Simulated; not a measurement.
# O7Be4As, PBE: a self-consistent calculation at fixed positions

Program: an electronic-structure code (development build), plane waves with its own PAW datasets. The cell is a known structure type with other elements put in, then strained and with its atoms displaced. It was generated, and needn't be a real material.

## Input

Lengths are in Å, energies in eV and positions fractional. Keys for the starting density, mixing and convergence are left out.

```yaml
crystal:
  lattice:
    - [-0.018497, 3.645765, 3.635254]
    - [3.65814, -0.016738, 3.633494]
    - [3.658529, 3.644395, -0.017127]
  atoms:
    - { symbol: O, position: [0.756335, 0.750205, 0.747437] }
    - { symbol: O, position: [0.747238, 0.251499, 0.252338] }
    - { symbol: O, position: [0.742829, 0.249219, 0.754841] }
    - { symbol: O, position: [0.254245, 0.747852, 0.746627] }
    - { symbol: O, position: [0.255595, 0.74952, 0.253348] }
    - { symbol: O, position: [0.740098, 0.743872, 0.259798] }
    - { symbol: O, position: [0.250002, 0.248599, 0.753886] }
    - { symbol: Be, position: [0.62934, 0.623529, 0.631514] }
    - { symbol: Be, position: [0.115105, 0.626582, 0.624066] }
    - { symbol: Be, position: [0.628639, 0.625658, 0.120348] }
    - { symbol: Be, position: [0.630688, 0.122438, 0.621672] }
    - { symbol: As, position: [0.994936, 0.99952, 0.000994] }
kpoints:
  mp_grid: { grid: [4, 4, 4], shift: [0.0, 0.5, 0.0] }
magnetization:
  spin_polarized: false
scf:
  occupations: { method: fermi_dirac, width: 0.0934 }
  lower_state_search: "off"
hamiltonian:
  pseudopotentials: { kind: paw }
  xc: pbe
basis:
  ecutwfc: 420
```

## Result

- Free energy: -9206.1906 eV per cell, -767.1826 eV per atom (its zero depends on the PAW datasets)
- Energy extrapolated to zero smearing: -9206.1182 eV per cell
- Valence electrons: 65
- k-points at the start of the run: 32
- Spin: not polarised

Electrons near each atom are the smooth valence density's integral over a sphere (radii in Å: O 0.95, Be 1.31, As 1.40). The spheres may overlap, only waves up to 11 Å⁻¹ are summed, and the values aren't ionic charges.

| Atom | Electrons |
|---|---|
| O 1 | 6.08 |
| O 2 | 5.87 |
| O 3 | 5.89 |
| O 4 | 5.84 |
| O 5 | 5.85 |
| O 6 | 5.87 |
| O 7 | 5.85 |
| Be 8 | 5.47 |
| Be 9 | 5.50 |
| Be 10 | 5.49 |
| Be 11 | 5.41 |
| As 12 | 15.95 |

Long-wave Fourier components of the smooth valence density, as its integral over the cell times exp(-iG·r), in electrons:

| h k l | d, Å | Re | Im |
|---|---|---|---|
| 1 0 0 | 4.228 | 9.57 | 7.10 |
| 0 0 1 | 4.226 | 9.85 | 6.59 |
| 0 1 0 | 4.226 | 9.99 | 6.67 |
| 1 1 1 | 4.200 | 9.42 | -6.36 |
| 0 1 1 | 3.667 | 15.6 | -0.58 |
| 1 0 1 | 3.653 | 15.6 | 0.48 |
| 1 1 0 | 3.643 | 15.6 | 0.10 |
| 1 -1 0 | 2.595 | 4.83 | 0.17 |
| 1 0 -1 | 2.591 | 4.84 | -0.22 |
| 0 1 -1 | 2.585 | 4.85 | -0.76 |
| 1 1 2 | 2.582 | 4.82 | 0.29 |
| 1 2 1 | 2.578 | 4.84 | -0.21 |
| 2 1 1 | 2.574 | 4.82 | -0.06 |
| 1 -1 -1 | 2.215 | 7.86 | -3.01 |

This state isn't known to be the ground state.
